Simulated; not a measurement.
# O2HgCs2, HSE06: a self-consistent calculation at fixed positions

Program: an electronic-structure code (development build), plane waves with its own PAW datasets. The cell is strained, with displaced atoms. It was generated, and needn't be a real material.

## Input

Lengths are in Å, energies in eV and positions fractional. Keys for the starting density, mixing and convergence are left out.

```yaml
crystal:
  lattice:
    - [0.001638, 4.32396, 0.000964]
    - [4.254648, 0.001638, -0.000105]
    - [2.128319, 2.161192, -7.158613]
  atoms:
    - { symbol: O, position: [0.146077, 0.130204, 0.733023] }
    - { symbol: O, position: [0.860348, 0.867282, 0.270363] }
    - { symbol: Hg, position: [0.99969, 0.992556, 0.003779] }
    - { symbol: Cs, position: [0.341175, 0.340185, 0.319635] }
    - { symbol: Cs, position: [0.656255, 0.674281, 0.685933] }
kpoints:
  mp_grid: { grid: [3, 3, 2], shift: [0, 0, 0] }
magnetization:
  spin_polarized: false
scf:
  occupations: { method: methfessel_paxton, width: 0.0616 }
hamiltonian:
  pseudopotentials: { kind: paw }
  xc: hse06
basis:
  ecutwfc: 420
```

## Result

The hybrid ran on the mesh above. Its free energy and density were then corrected to a 4×5×3 mesh, by adding the change that a PBE run showed between the two meshes.

- Free energy: -26302.2712 eV per cell, -5260.4542 eV per atom (its zero depends on the PAW datasets)
- Valence electrons: 50
- k-points at the start of the run: 10
- Spin: not polarised

Electrons near each atom are the smooth valence density's integral over a sphere (radii in Å: O 0.95, Hg 1.40, Cs 1.40). The spheres may overlap, only waves up to 11 Å⁻¹ are summed, and the values aren't ionic charges.

| Atom | Electrons |
|---|---|
| O 1 | 5.64 |
| O 2 | 5.66 |
| Hg 3 | 19.04 |
| Cs 4 | 6.72 |
| Cs 5 | 6.72 |

Long-wave Fourier components of the smooth valence density, as the integral over the cell of the density times exp(-iG·r), in electrons:

| h k l | d, Å | Re | Im |
|---|---|---|---|
| 0 0 1 | 7.159 | 10.8 | -0.30 |
| 1 0 0 | 4.140 | 16.7 | -0.15 |
| 1 0 1 | 4.139 | 17.6 | -0.51 |
| 0 1 1 | 4.079 | 16.5 | 0.69 |
| 0 1 0 | 4.078 | 17.6 | 0.98 |
| 0 0 2 | 3.579 | -1.45 | -0.26 |
| 1 0 -1 | 3.205 | 11.7 | 0.58 |
| 1 0 2 | 3.204 | 12.3 | -0.46 |
| 0 1 2 | 3.176 | 11.7 | -0.41 |
| 0 1 -1 | 3.176 | 12.0 | 0.59 |
| 1 1 1 | 3.034 | 27.8 | -0.23 |
| 1 -1 0 | 3.031 | 27.8 | -0.50 |
| 1 1 0 | 2.794 | 8.04 | 0.67 |
| 1 1 2 | 2.793 | 9.11 | 0.17 |

This state isn't known to be the ground state.
